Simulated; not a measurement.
# S2Ni2O6, r2SCAN: a self-consistent calculation at fixed positions

Program: an electronic-structure code (development build), plane waves with its own PAW datasets. The cell is a known structure type with other elements put in, at an estimated volume. It was generated, and needn't be a real material.

## Input

Lengths are in Å, energies in eV and positions fractional. Keys for the starting density, mixing and convergence are left out.

```yaml
crystal:
  lattice:
    - [3.61562377, 3.61562377, 0.0]
    - [0.0, 3.61562377, 3.63207583]
    - [3.61562377, 0.0, 3.63207583]
  atoms:
    - { symbol: S, position: [0.0, 0.0, 0.0] }
    - { symbol: S, position: [0.5, 0.5, 0.5] }
    - { symbol: Ni, position: [0.255, 0.245, 0.245] }
    - { symbol: Ni, position: [0.755, 0.745, 0.745] }
    - { symbol: O, position: [0.4905, 0.0095, 0.0095] }
    - { symbol: O, position: [0.9905, 0.5095, 0.5095] }
    - { symbol: O, position: [0.4915, 0.5085, 0.0085] }
    - { symbol: O, position: [0.9915, 0.0085, 0.5085] }
    - { symbol: O, position: [0.4915, 0.0085, 0.5085] }
    - { symbol: O, position: [0.9915, 0.5085, 0.0085] }
kpoints:
  mp_grid: { grid: [4, 4, 4], shift: [0.0, 0.5, 0.5] }
magnetization:
  spin_polarized: true
scf:
  occupations: { method: fermi_dirac, width: 0.0636 }
hamiltonian:
  pseudopotentials: { kind: paw }
  xc: r2scan
basis:
  ecutwfc: 500
```

## Result

- Free energy: -16894.8776 eV per cell, -1689.4878 eV per atom (its zero depends on the PAW datasets)
- Energy extrapolated to zero smearing: -16894.8428 eV per cell
- Valence electrons: 84
- k-points at the start of the run: 11
- Spin: collinear
- Total spin moment of the cell: about 0.2 μB

Electrons near each atom are the smooth valence density's integral over a sphere (radii in Å: S 1.32, Ni 1.38, O 0.95). The spheres may overlap, only waves up to 11 Å⁻¹ are summed, and the values aren't ionic charges. The spin moments are the program's own, from other spheres that don't overlap.

| Atom | Electrons | Spin moment, μB |
|---|---|---|
| S 1 | 4.69 | 0.01 |
| S 2 | 4.69 | 0.01 |
| Ni 3 | 19.75 | 0.08 |
| Ni 4 | 19.75 | 0.08 |
| O 5 | 5.63 | -0.01 |
| O 6 | 5.63 | -0.01 |
| O 7 | 5.62 | 0.01 |
| O 8 | 5.62 | 0.01 |
| O 9 | 5.62 | 0.01 |
| O 10 | 5.62 | 0.01 |

Long-wave Fourier components of the smooth valence density, as its integral over the cell times exp(-iG·r), in electrons:

| h k l | d, Å | Re | Im |
|---|---|---|---|
| 0 1 1 | 3.632 | -32.2 | -0.91 |
| 1 0 1 | 3.616 | -32.2 | 0.00 |
| 1 1 0 | 3.616 | -32.2 | 0.00 |
| 1 0 -1 | 2.562 | 20.2 | -2.51 |
| 1 1 2 | 2.562 | 20.2 | 2.51 |
| 1 2 1 | 2.562 | 20.2 | 2.51 |
| 1 -1 0 | 2.562 | 20.2 | -2.51 |
| 0 1 -1 | 2.557 | 20.2 | 0.00 |
| 2 1 1 | 2.557 | 20.2 | 0.00 |
| 0 0 2 | 2.091 | -0.90 | -3.51 |
| 0 2 0 | 2.091 | -0.90 | -3.51 |
| 2 0 0 | 2.091 | -0.90 | 3.51 |
| 2 2 2 | 2.091 | -0.90 | -3.51 |
| 0 2 2 | 1.816 | 35.0 | -1.02 |

This state isn't known to be the ground state.
